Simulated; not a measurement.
# Zn, r2SCAN0: a self-consistent calculation at fixed positions

Program: an electronic-structure code (development build), plane waves with its own PAW datasets. The cell is a known structure type with other elements put in, then strained and with its atoms displaced. It was generated, and needn't be a real material.

## Input

Lengths are in Å, energies in eV and positions fractional. Keys for the starting density, mixing and convergence are left out.

```yaml
crystal:
  lattice:
    - [-0.001277, 1.90804, 1.911563]
    - [1.913206, -0.000715, 1.911001]
    - [1.913557, 1.907828, -0.001066]
  atoms:
    - { symbol: Zn, position: [0.010915, 0.966186, 0.016602] }
kpoints:
  mp_grid: { grid: [5, 5, 5], shift: [0, 0, 0] }
magnetization:
  spin_polarized: false
scf:
  occupations: { method: fermi_dirac }
hamiltonian:
  pseudopotentials: { kind: paw }
  xc: r2scan0
basis:
  ecutwfc: 500
```

## Result

The hybrid ran on the mesh above. Its free energy and density were then corrected to a 8×8×8 mesh, by adding the change that an r2SCAN run showed between the two meshes.

- Free energy: -3324.1249 eV per cell, -3324.1249 eV per atom (its zero depends on the PAW datasets)
- Valence electrons: 12
- k-points at the start of the run: 63
- Spin: not polarised

Electrons near each atom are the smooth valence density's integral over a sphere (radii in Å: Zn 1.40). The spheres may overlap, only waves up to 11 Å⁻¹ are summed, and the values aren't ionic charges.

| Atom | Electrons |
|---|---|
| Zn 1 | 11.51 |

Long-wave Fourier components of the smooth valence density, as its integral over the cell times exp(-iG·r), in electrons:

| h k l | d, Å | Re | Im |
|---|---|---|---|
| 1 0 0 | 2.208 | 6.89 | -0.47 |
| 0 0 1 | 2.208 | 6.87 | -0.72 |
| 0 1 0 | 2.207 | 6.75 | 1.46 |
| 1 1 1 | 2.206 | 6.89 | 0.27 |
| 0 1 1 | 1.914 | 6.13 | 0.67 |
| 1 1 0 | 1.912 | 6.09 | 0.88 |
| 1 0 1 | 1.908 | 6.05 | -1.06 |
| 1 0 -1 | 1.353 | 4.35 | 0.15 |
| 1 2 1 | 1.352 | 4.21 | 1.08 |
| 1 -1 0 | 1.352 | 4.17 | -1.20 |
| 1 1 2 | 1.351 | 4.33 | -0.28 |
| 0 1 -1 | 1.351 | 4.13 | 1.35 |
| 2 1 1 | 1.350 | 4.34 | -0.13 |
| 1 -1 -1 | 1.154 | 3.40 | -0.61 |

This state isn't known to be the ground state.
